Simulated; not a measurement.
# C3BSiSH9, PBE: a self-consistent calculation at fixed positions

Program: an electronic-structure code (development build), plane waves with its own PAW datasets. The system is an isolated atom, molecule or cluster in a periodic box.

## Input

Lengths are in Å, energies in eV and positions fractional. Keys for the starting density, mixing and convergence are left out.

```yaml
crystal:
  lattice:
    - [16.010179, 0.0, 0.0]
    - [0.0, 15.786164, 0.0]
    - [0.0, 0.0, 16.070827]
  atoms:
    - { symbol: C, position: [0.414780222, 0.498042679, 0.536113393] }
    - { symbol: C, position: [0.478152364, 0.56173428, 0.498533107] }
    - { symbol: B, position: [0.46093344, 0.569097238, 0.400931239] }
    - { symbol: Si, position: [0.581953716, 0.510754359, 0.514255498] }
    - { symbol: C, position: [0.558641675, 0.42795493, 0.596748101] }
    - { symbol: S, position: [0.453803675, 0.449136931, 0.632772411] }
    - { symbol: H, position: [0.359273733, 0.535089772, 0.553714209] }
    - { symbol: H, position: [0.396824389, 0.453175888, 0.492640824] }
    - { symbol: H, position: [0.475070149, 0.618880915, 0.526260079] }
    - { symbol: H, position: [0.438077259, 0.635627979, 0.375418729] }
    - { symbol: H, position: [0.46858987, 0.514287776, 0.357917902] }
    - { symbol: H, position: [0.640726267, 0.569538179, 0.542705236] }
    - { symbol: H, position: [0.606381434, 0.473580445, 0.438623966] }
    - { symbol: H, position: [0.562500848, 0.364372021, 0.570478704] }
    - { symbol: H, position: [0.602361682, 0.434632832, 0.642082098] }
kpoints:
  mp_grid: { grid: [1, 1, 1], shift: [0.0, 0.0, 0.0] }
magnetization:
  spin_polarized: false
scf:
  occupations: { method: fermi_dirac }
  lower_state_search: "off"
hamiltonian:
  pseudopotentials: { kind: paw }
  xc: pbe
basis:
  ecutwfc: 420
```

## Result

- Free energy: -2588.7436 eV per cell, -172.5829 eV per atom (its zero depends on the PAW datasets)
- Energy extrapolated to zero smearing: -2588.7436 eV per cell
- Valence electrons: 34
- k-points at the start of the run: 1
- Spin: not polarised

Electrons near each atom are the smooth valence density's integral over a sphere (radii in Å: C 1.06, B 1.15, Si 1.40, S 1.32, H 0.66). The spheres may overlap, only waves up to 11 Å⁻¹ are summed, and the values aren't ionic charges.

| Atom | Electrons |
|---|---|
| C 1 | 4.52 |
| C 2 | 4.59 |
| B 3 | 3.37 |
| Si 4 | 4.45 |
| C 5 | 4.50 |
| S 6 | 5.66 |
| H 7 | 0.87 |
| H 8 | 0.95 |
| H 9 | 0.99 |
| H 10 | 0.80 |
| H 11 | 0.86 |
| H 12 | 0.78 |
| H 13 | 0.78 |
| H 14 | 0.87 |
| H 15 | 0.97 |

Long-wave Fourier components of the smooth valence density, as its integral over the cell times exp(-iG·r), in electrons:

| h k l | d, Å | Re | Im |
|---|---|---|---|
| 0 0 1 | 16.071 | -28.6 | 6.13 |
| 1 0 0 | 16.010 | -30.0 | -1.41 |
| 0 1 0 | 15.786 | -30.7 | -0.08 |
| 1 0 1 | 11.342 | 24.7 | -4.32 |
| 1 0 -1 | 11.342 | 25.5 | 6.30 |
| 0 1 1 | 11.262 | 29.7 | -6.19 |
| 0 1 -1 | 11.262 | 22.0 | 5.13 |
| 1 1 0 | 11.241 | 28.2 | 1.40 |
| 1 -1 0 | 11.241 | 26.0 | 1.35 |
| 1 1 1 | 9.211 | -27.0 | 4.18 |
| 1 1 -1 | 9.211 | -20.1 | -5.15 |
| 1 -1 1 | 9.211 | -18.0 | 3.60 |
| 1 -1 -1 | 9.211 | -25.5 | -6.64 |
| 0 0 2 | 8.035 | 16.0 | -8.81 |

This state isn't known to be the ground state.
